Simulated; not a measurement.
# V2Cu4O8, a composed functional: a self-consistent calculation at fixed positions

Program: an electronic-structure code (development build), plane waves with its own PAW datasets. The cell is a known structure type with other elements put in, at an estimated volume. It was generated, and needn't be a real material.

## Input

Lengths are in Å, energies in eV and positions fractional. Keys for the starting density, mixing and convergence are left out.

```yaml
crystal:
  lattice:
    - [-7.68428034, 0.0, 0.0]
    - [0.0, 0.0, 4.60620768]
    - [0.0, 4.1946466, 2.30310335]
  atoms:
    - { symbol: V, position: [0.75, 0.9704, 0.0598] }
    - { symbol: V, position: [0.25, 0.0302, 0.9402] }
    - { symbol: Cu, position: [0.9459, 0.361, 0.3434] }
    - { symbol: Cu, position: [0.0541, 0.7044, 0.6566] }
    - { symbol: Cu, position: [0.5541, 0.361, 0.3434] }
    - { symbol: Cu, position: [0.4459, 0.7044, 0.6566] }
    - { symbol: O, position: [0.9436, 0.9969, 0.3816] }
    - { symbol: O, position: [0.0564, 0.3785, 0.6184] }
    - { symbol: O, position: [0.5564, 0.9969, 0.3816] }
    - { symbol: O, position: [0.4436, 0.3785, 0.6184] }
    - { symbol: O, position: [0.0, 0.6412, 0.0] }
    - { symbol: O, position: [0.5, 0.6412, 0.0] }
    - { symbol: O, position: [0.75, 0.4678, 0.3698] }
    - { symbol: O, position: [0.25, 0.8376, 0.6302] }
kpoints:
  mp_grid: { grid: [3, 5, 4], shift: [0.5, 0.0, 0.5] }
magnetization:
  spin_polarized: false
scf:
  occupations: { method: gaussian, width: 0.0943 }
  lower_state_search: "off"
hamiltonian:
  pseudopotentials: { kind: paw }
  xc:
    exchange: { pbe: { weight: 1.0, kappa: 1.148, mu: 0.2039 } }
    correlation: pbesol
basis:
  ecutwfc: 420
```

## Result

- Free energy: -36851.1829 eV per cell, -2632.2273 eV per atom (its zero depends on the PAW datasets)
- Energy extrapolated to zero smearing: -36851.1499 eV per cell
- Valence electrons: 150
- k-points at the start of the run: 20
- Spin: not polarised

Electrons near each atom are the smooth valence density's integral over a sphere (radii in Å: V 1.40, Cu 1.40, O 0.95). The spheres may overlap, only waves up to 11 Å⁻¹ are summed, and the values aren't ionic charges.

| Atom | Electrons |
|---|---|
| V 1 | 11.79 |
| V 2 | 11.79 |
| Cu 3 | 23.12 |
| Cu 4 | 23.12 |
| Cu 5 | 23.12 |
| Cu 6 | 23.12 |
| O 7 | 6.04 |
| O 8 | 6.04 |
| O 9 | 6.04 |
| O 10 | 6.04 |
| O 11 | 6.09 |
| O 12 | 6.09 |
| O 13 | 6.06 |
| O 14 | 6.06 |

Long-wave Fourier components of the smooth valence density, as its integral over the cell times exp(-iG·r), in electrons:

| h k l | d, Å | Re | Im |
|---|---|---|---|
| 0 0 1 | 4.195 | -29.4 | 0.00 |
| 0 1 0 | 4.038 | -16.4 | 10.6 |
| 0 1 1 | 4.038 | -16.4 | 10.6 |
| 2 0 0 | 3.842 | 45.5 | 0.00 |
| 1 0 1 | 3.682 | 36.4 | 0.00 |
| 1 0 -1 | 3.682 | -36.4 | 0.00 |
| 1 1 0 | 3.574 | 16.9 | -5.16 |
| 1 1 1 | 3.574 | -16.9 | 5.16 |
| 1 -1 0 | 3.574 | -16.9 | -5.16 |
| 1 -1 -1 | 3.574 | 16.9 | 5.16 |
| 2 0 1 | 2.833 | -33.8 | 0.00 |
| 2 0 -1 | 2.833 | -33.8 | 0.00 |
| 2 1 0 | 2.783 | -37.0 | 3.60 |
| 2 1 1 | 2.783 | -37.0 | 3.60 |

This state isn't known to be the ground state.
